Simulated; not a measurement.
# Sr2Te2, PBE: a self-consistent calculation at fixed positions

Program: an electronic-structure code (development build), plane waves with its own PAW datasets. The cell is strained, with displaced atoms. It was generated, and needn't be a real material.

## Input

Lengths are in Å, energies in eV and positions fractional. Keys for the starting density, mixing and convergence are left out.

```yaml
crystal:
  lattice:
    - [-3.29593, 0.066792, 3.284508]
    - [3.36159, -0.020669, 3.350168]
    - [-0.087461, 6.54767, 0.046123]
  atoms:
    - { symbol: Sr, position: [0.008388, 0.974733, 0.034891] }
    - { symbol: Sr, position: [0.496932, 0.475578, 0.518822] }
    - { symbol: Te, position: [0.959695, 0.995115, 0.537937] }
    - { symbol: Te, position: [0.512691, 0.524889, 0.995369] }
kpoints:
  mp_grid: { grid: [4, 4, 3], shift: [0.0, 0.0, 0.0] }
magnetization:
  spin_polarized: false
scf:
  occupations: { method: fermi_dirac }
  lower_state_search: "off"
hamiltonian:
  pseudopotentials: { kind: paw }
  xc: pbe
basis:
  ecutwfc: 420
```

## Result

- Free energy: -21055.0723 eV per cell, -5263.7681 eV per atom (its zero depends on the PAW datasets)
- Energy extrapolated to zero smearing: -21055.0723 eV per cell
- Valence electrons: 52
- k-points at the start of the run: 26
- Spin: not polarised

Electrons near each atom are the smooth valence density's integral over a sphere (radii in Å: Sr 1.40, Te 1.40). The spheres may overlap, only waves up to 11 Å⁻¹ are summed, and the values aren't ionic charges.

| Atom | Electrons |
|---|---|
| Sr 1 | 8.02 |
| Sr 2 | 8.03 |
| Te 3 | 14.25 |
| Te 4 | 14.25 |

Long-wave Fourier components of the smooth valence density, as its integral over the cell times exp(-iG·r), in electrons:

| h k l | d, Å | Re | Im |
|---|---|---|---|
| 0 0 1 | 6.545 | 0.26 | 2.98 |
| 0 1 0 | 4.746 | 0.14 | 2.44 |
| 1 0 0 | 4.652 | -0.38 | 3.71 |
| 0 1 -1 | 3.858 | -11.1 | 2.87 |
| 1 0 1 | 3.844 | -11.3 | -1.78 |
| 0 1 1 | 3.826 | -10.7 | 3.66 |
| 1 0 -1 | 3.741 | -9.62 | -2.33 |
| 1 -1 0 | 3.327 | 30.5 | 1.31 |
| 1 1 0 | 3.317 | 30.0 | 1.90 |
| 0 0 2 | 3.273 | 28.7 | -7.41 |
| 1 -1 1 | 2.999 | -0.32 | 0.35 |
| 1 1 1 | 2.976 | -0.22 | -3.13 |
| 1 1 -1 | 2.942 | 0.86 | -6.88 |
| 1 -1 -1 | 2.935 | 0.95 | -3.53 |

This state isn't known to be the ground state.
